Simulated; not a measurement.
# Na2Mn2F8I, a composed functional: a self-consistent calculation at fixed positions

Program: an electronic-structure code (development build), plane waves with its own PAW datasets. The cell is a crystal's, with a point defect. It was generated, and needn't be a real material.

## Input

Lengths are in Å, energies in eV and positions fractional. Keys for the starting density, mixing and convergence are left out.

```yaml
crystal:
  lattice:
    - [6.269041, 0.001821, 0.019361]
    - [0.001548, 5.341639, -0.005866]
    - [-1.985017, -0.007128, 6.016138]
  atoms:
    - { symbol: Na, position: [0.509007, 0.517189, 0.022375] }
    - { symbol: Na, position: [0.480616, 0.00051, 0.510469] }
    - { symbol: Mn, position: [0.03402, 0.500447, 0.521564] }
    - { symbol: Mn, position: [0.991685, 0.037054, 0.995041] }
    - { symbol: F, position: [0.887726, 0.766861, 0.670274] }
    - { symbol: F, position: [0.139088, 0.24863, 0.855201] }
    - { symbol: F, position: [0.124093, 0.233842, 0.318759] }
    - { symbol: F, position: [0.879207, 0.734958, 0.151141] }
    - { symbol: F, position: [0.29575, 0.629934, 0.591824] }
    - { symbol: F, position: [0.706437, 0.130069, 0.88978] }
    - { symbol: F, position: [0.713862, 0.359388, 0.41117] }
    - { symbol: F, position: [0.282462, 0.82988, 0.112618] }
    - { symbol: I, position: [0.626822, 0.479558, 0.592831] }
kpoints:
  mp_grid: { grid: [3, 4, 3], shift: [0.5, 0.5, 0.5] }
magnetization:
  spin_polarized: false
scf:
  occupations: { method: cold, width: 0.0535 }
  lower_state_search: "off"
hamiltonian:
  pseudopotentials: { kind: paw }
  xc: { exchange: { slater: 0.5, b88: 0.5 }, correlation: lyp }
basis:
  ecutwfc: 420
```

## Result

- Free energy: -24453.9567 eV per cell, -1881.0736 eV per atom (its zero depends on the PAW datasets)
- Energy extrapolated to zero smearing: -24453.9560 eV per cell
- Valence electrons: 121
- k-points at the start of the run: 18
- Spin: not polarised

Electrons near each atom are the smooth valence density's integral over a sphere (radii in Å: Na 1.40, Mn 1.40, F 0.96, I 1.40). The spheres may overlap, only waves up to 11 Å⁻¹ are summed, and the values aren't ionic charges.

| Atom | Electrons |
|---|---|
| Na 1 | 8.20 |
| Na 2 | 8.35 |
| Mn 3 | 14.98 |
| Mn 4 | 14.88 |
| F 5 | 6.68 |
| F 6 | 6.65 |
| F 7 | 6.61 |
| F 8 | 6.60 |
| F 9 | 6.79 |
| F 10 | 6.72 |
| F 11 | 7.13 |
| F 12 | 6.63 |
| I 13 | 16.71 |

Long-wave Fourier components of the smooth valence density, as its integral over the cell times exp(-iG·r), in electrons:

| h k l | d, Å | Re | Im |
|---|---|---|---|
| 0 0 1 | 6.022 | -10.9 | 9.19 |
| 1 0 0 | 5.959 | 12.6 | 6.55 |
| 0 1 0 | 5.342 | -14.2 | -3.00 |
| 1 0 -1 | 5.101 | 16.6 | -0.50 |
| 0 1 -1 | 4.000 | 28.4 | 5.16 |
| 0 1 1 | 3.992 | 31.7 | -5.71 |
| 1 -1 0 | 3.978 | 6.70 | -4.23 |
| 1 1 0 | 3.977 | 11.5 | -7.51 |
| 1 0 1 | 3.700 | 2.63 | -6.21 |
| 1 1 -1 | 3.692 | 30.7 | -0.48 |
| 1 -1 -1 | 3.686 | 31.0 | 8.17 |
| 1 0 -2 | 3.103 | -4.10 | -4.84 |
| 2 0 -1 | 3.077 | -4.92 | 9.06 |
| 1 -1 1 | 3.044 | 23.1 | 10.7 |

This state isn't known to be the ground state.
